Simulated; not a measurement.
# Sn3Yb, PBE: a self-consistent calculation at fixed positions

Program: an electronic-structure code (development build), plane waves with its own PAW datasets. The cell is strained, with displaced atoms. It was generated, and needn't be a real material.

## Input

Lengths are in Å, energies in eV and positions fractional. Keys for the starting density, mixing and convergence are left out.

```yaml
crystal:
  lattice:
    - [4.634846, 0.022002, 0.004416]
    - [0.022002, 4.635561, 0.043781]
    - [0.004416, 0.043781, 4.642634]
  atoms:
    - { symbol: Sn, position: [0.010875, 0.50165, 0.457369] }
    - { symbol: Sn, position: [0.512927, 0.070031, 0.482713] }
    - { symbol: Sn, position: [0.56115, 0.476803, 0.97928] }
    - { symbol: Yb, position: [0.024269, 0.989769, 0.053448] }
kpoints:
  mp_grid: { grid: [4, 4, 4], shift: [0.5, 0.5, 0.5] }
magnetization:
  spin_polarized: false
scf:
  occupations: { method: fermi_dirac }
  lower_state_search: "off"
hamiltonian:
  pseudopotentials: { kind: paw }
  xc: pbe
basis:
  ecutwfc: 420
```

## Result

- Free energy: -31868.6674 eV per cell, -7967.1669 eV per atom (its zero depends on the PAW datasets)
- Energy extrapolated to zero smearing: -31868.6308 eV per cell
- Valence electrons: 66
- k-points at the start of the run: 32
- Spin: not polarised

Electrons near each atom are the smooth valence density's integral over a sphere (radii in Å: Sn 1.40, Yb 1.40). The spheres may overlap, only waves up to 11 Å⁻¹ are summed, and the values aren't ionic charges.

| Atom | Electrons |
|---|---|
| Sn 1 | 12.31 |
| Sn 2 | 12.31 |
| Sn 3 | 12.30 |
| Yb 4 | 22.14 |

Long-wave Fourier components of the smooth valence density, as its integral over the cell times exp(-iG·r), in electrons:

| h k l | d, Å | Re | Im |
|---|---|---|---|
| 0 0 1 | 4.642 | 8.38 | -9.26 |
| 0 1 0 | 4.635 | 8.18 | -4.75 |
| 1 0 0 | 4.635 | 9.70 | 1.16 |
| 0 1 1 | 3.311 | 8.35 | -2.01 |
| 1 1 0 | 3.293 | 9.34 | 1.48 |
| 1 0 1 | 3.283 | 6.87 | -7.43 |
| 1 0 -1 | 3.277 | 9.63 | 8.77 |
| 1 -1 0 | 3.262 | 7.41 | -10.6 |
| 0 1 -1 | 3.249 | 7.99 | 8.73 |
| 1 1 1 | 2.704 | 35.4 | -8.72 |
| 1 -1 -1 | 2.684 | 35.0 | -3.18 |
| 1 1 -1 | 2.667 | 34.3 | -5.65 |
| 1 -1 1 | 2.654 | 33.1 | -6.01 |
| 0 0 2 | 2.321 | 28.3 | -2.37 |

This state isn't known to be the ground state.
